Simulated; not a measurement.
# K2NiO2, a composed functional: a self-consistent calculation at fixed positions

Program: an electronic-structure code (development build), plane waves with its own PAW datasets. The cell is a slab in vacuum. It was generated, and needn't be a real material.

## Input

Lengths are in Å, energies in eV and positions fractional. Keys for the starting density, mixing and convergence are left out.

```yaml
crystal:
  lattice:
    - [4.046604, 0.0, 0.0]
    - [1.901072, -6.560051, 0.0]
    - [0.0, 0.0, 11.227726]
  atoms:
    - { symbol: K, position: [0.657097, 0.757339, 0.144447] }
    - { symbol: K, position: [0.336262, 0.338615, 0.027658] }
    - { symbol: Ni, position: [0.955568, 0.13236, 0.26941] }
    - { symbol: O, position: [0.817104, 0.374539, 0.215991] }
    - { symbol: O, position: [0.064822, 0.882846, 0.301696] }
kpoints:
  mp_grid: { grid: [5, 3, 1], shift: [0.5, 0.0, 0.0] }
magnetization:
  spin_polarized: false
scf:
  occupations: { method: fermi_dirac }
  lower_state_search: "off"
hamiltonian:
  pseudopotentials: { kind: paw }
  xc: { exchange: b88, correlation: pbe }
basis:
  ecutwfc: 420
```

## Result

- Free energy: -10067.1454 eV per cell, -2013.4291 eV per atom (its zero depends on the PAW datasets)
- Energy extrapolated to zero smearing: -10067.0036 eV per cell
- Valence electrons: 48
- k-points at the start of the run: 8
- Spin: not polarised

Electrons near each atom are the smooth valence density's integral over a sphere (radii in Å: K 1.40, Ni 1.38, O 0.95). The spheres may overlap, only waves up to 11 Å⁻¹ are summed, and the values aren't ionic charges.

| Atom | Electrons |
|---|---|
| K 1 | 7.84 |
| K 2 | 7.82 |
| Ni 3 | 18.60 |
| O 4 | 5.58 |
| O 5 | 5.55 |

Long-wave Fourier components of the smooth valence density, as its integral over the cell times exp(-iG·r), in electrons:

| h k l | d, Å | Re | Im |
|---|---|---|---|
| 0 0 1 | 11.228 | 10.4 | -37.2 |
| 0 1 0 | 6.560 | 7.83 | -11.4 |
| 0 1 1 | 5.664 | -14.8 | -12.8 |
| 0 1 -1 | 5.664 | 0.67 | 8.32 |
| 0 0 2 | 5.614 | -20.6 | -4.58 |
| 0 1 2 | 4.265 | -9.76 | 12.1 |
| 0 1 -2 | 4.265 | -16.3 | -2.32 |
| 1 0 0 | 3.887 | 14.6 | 6.68 |
| 1 1 0 | 3.846 | 11.3 | -8.68 |
| 0 0 3 | 3.743 | 5.92 | 15.2 |
| 1 0 1 | 3.673 | 1.93 | -18.0 |
| 1 0 -1 | 3.673 | -17.3 | 16.5 |
| 1 1 1 | 3.639 | -20.4 | -11.5 |
| 1 1 -1 | 3.639 | 3.78 | 16.7 |

This state isn't known to be the ground state.
